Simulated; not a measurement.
# P6Sb2, a composed functional: a self-consistent calculation at fixed positions

Program: an electronic-structure code (development build), plane waves with its own PAW datasets. The cell is a known structure type with other elements put in, then strained and with its atoms displaced. It was generated, and needn't be a real material.

## Input

Lengths are in Å, energies in eV and positions fractional. Keys for the starting density, mixing and convergence are left out.

```yaml
crystal:
  lattice:
    - [3.666435, 2.076214, 3.569842]
    - [-3.790898, 2.16214, 3.648648]
    - [0.012183, -4.252057, 3.617575]
  atoms:
    - { symbol: P, position: [0.780082, 0.251371, 0.74382] }
    - { symbol: P, position: [0.78473, 0.817906, 0.285398] }
    - { symbol: P, position: [0.215802, 0.811588, 0.799173] }
    - { symbol: P, position: [0.200463, 0.745148, 0.191685] }
    - { symbol: P, position: [0.746826, 0.202046, 0.218564] }
    - { symbol: P, position: [0.199473, 0.221074, 0.73163] }
    - { symbol: Sb, position: [0.232319, 0.255035, 0.25682] }
    - { symbol: Sb, position: [0.743229, 0.73978, 0.760547] }
kpoints:
  mp_grid: { grid: [2, 2, 2], shift: [0, 0, 0] }
magnetization:
  spin_polarized: false
scf:
  occupations: { method: gaussian, width: 0.0285 }
hamiltonian:
  pseudopotentials: { kind: paw }
  xc:
    exchange: pbe
    correlation: pbe
    exx: [{ coeff: 0.183, omega: 0.511 }, { coeff: 0.044 }]
basis:
  ecutwfc: 420
```

## Result

The hybrid ran on the mesh above. Its free energy and density were then corrected to a 4×3×4 mesh, by adding the change that a PBE run showed between the two meshes.

- Free energy: -17509.4848 eV per cell, -2188.6856 eV per atom (its zero depends on the PAW datasets)
- Valence electrons: 60
- k-points at the start of the run: 8
- Spin: not polarised

Electrons near each atom are the smooth valence density's integral over a sphere (radii in Å: P 1.39, Sb 1.40). The spheres may overlap, only waves up to 11 Å⁻¹ are summed, and the values aren't ionic charges.

| Atom | Electrons |
|---|---|
| P 1 | 4.34 |
| P 2 | 4.66 |
| P 3 | 4.63 |
| P 4 | 4.60 |
| P 5 | 4.50 |
| P 6 | 4.53 |
| Sb 7 | 13.02 |
| Sb 8 | 13.02 |

Long-wave Fourier components of the smooth valence density, as its integral over the cell times exp(-iG·r), in electrons:

| h k l | d, Å | Re | Im |
|---|---|---|---|
| 0 1 0 | 5.616 | 3.35 | -0.38 |
| 0 0 1 | 5.498 | 2.05 | 0.15 |
| 1 0 0 | 5.445 | 5.20 | 0.38 |
| 0 1 1 | 4.167 | -16.1 | 1.60 |
| 1 0 1 | 4.128 | -16.0 | -1.51 |
| 1 1 0 | 4.121 | -15.5 | -0.91 |
| 0 1 -1 | 3.727 | 15.7 | 2.82 |
| 1 -1 0 | 3.727 | 16.1 | 1.16 |
| 1 0 -1 | 3.654 | 15.6 | 0.68 |
| 1 1 1 | 3.611 | 7.41 | 0.19 |
| 1 -1 1 | 3.099 | 0.48 | -0.34 |
| 1 -1 -1 | 3.072 | -4.02 | -0.85 |
| 1 1 -1 | 3.053 | -2.27 | 0.01 |
| 0 2 0 | 2.808 | -24.4 | 0.22 |

This state isn't known to be the ground state.
